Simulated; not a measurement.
# Pt2Ge, HSE06: a self-consistent calculation at fixed positions

Program: an electronic-structure code (development build), plane waves with its own PAW datasets. The system is an isolated atom, molecule or cluster in a periodic box.

## Input

Lengths are in Å, energies in eV and positions fractional. Keys for the starting density, mixing and convergence are left out.

```yaml
crystal:
  lattice:
    - [11.530127, 0.0, 0.0]
    - [0.0, 10.527143, 0.0]
    - [0.0, 0.0, 11.291537]
  atoms:
    - { symbol: Pt, position: [0.606126421, 0.495645754, 0.597803862] }
    - { symbol: Ge, position: [0.530587971, 0.568599735, 0.402196138] }
    - { symbol: Pt, position: [0.393873579, 0.431400265, 0.484196222] }
kpoints:
  mp_grid: { grid: [1, 1, 1], shift: [0, 0, 0] }
magnetization:
  spin_polarized: false
scf:
  occupations: { method: fermi_dirac }
hamiltonian:
  pseudopotentials: { kind: paw }
  xc: hse06
basis:
  ecutwfc: 420
```

## Result

- Free energy: -29340.1677 eV per cell, -9780.0559 eV per atom (its zero depends on the PAW datasets)
- Valence electrons: 50
- k-points at the start of the run: 1
- Spin: not polarised

Electrons near each atom are the smooth valence density's integral over a sphere (radii in Å: Pt 1.40, Ge 1.40). The spheres may overlap, only waves up to 11 Å⁻¹ are summed, and the values aren't ionic charges.

| Atom | Electrons |
|---|---|
| Pt 1 | 16.75 |
| Ge 2 | 12.74 |
| Pt 3 | 16.81 |

Long-wave Fourier components of the smooth valence density, as its integral over the cell times exp(-iG·r), in electrons:

| h k l | d, Å | Re | Im |
|---|---|---|---|
| 1 0 0 | 11.530 | -40.7 | 2.58 |
| 0 0 1 | 11.291 | -42.5 | 0.55 |
| 0 1 0 | 10.527 | -45.1 | -2.06 |
| 1 0 1 | 8.067 | 28.9 | 0.76 |
| 1 0 -1 | 8.067 | 39.8 | -1.33 |
| 1 1 0 | 7.774 | 31.6 | -2.60 |
| 1 -1 0 | 7.774 | 41.5 | -3.67 |
| 0 1 1 | 7.700 | 40.9 | 1.56 |
| 0 1 -1 | 7.700 | 35.5 | 4.13 |
| 1 1 1 | 6.403 | -23.7 | 0.45 |
| 1 1 -1 | 6.403 | -28.9 | -1.26 |
| 1 -1 1 | 6.403 | -27.7 | 0.84 |
| 1 -1 -1 | 6.403 | -43.4 | 3.77 |
| 2 0 0 | 5.765 | 19.0 | -4.60 |

This state isn't known to be the ground state.
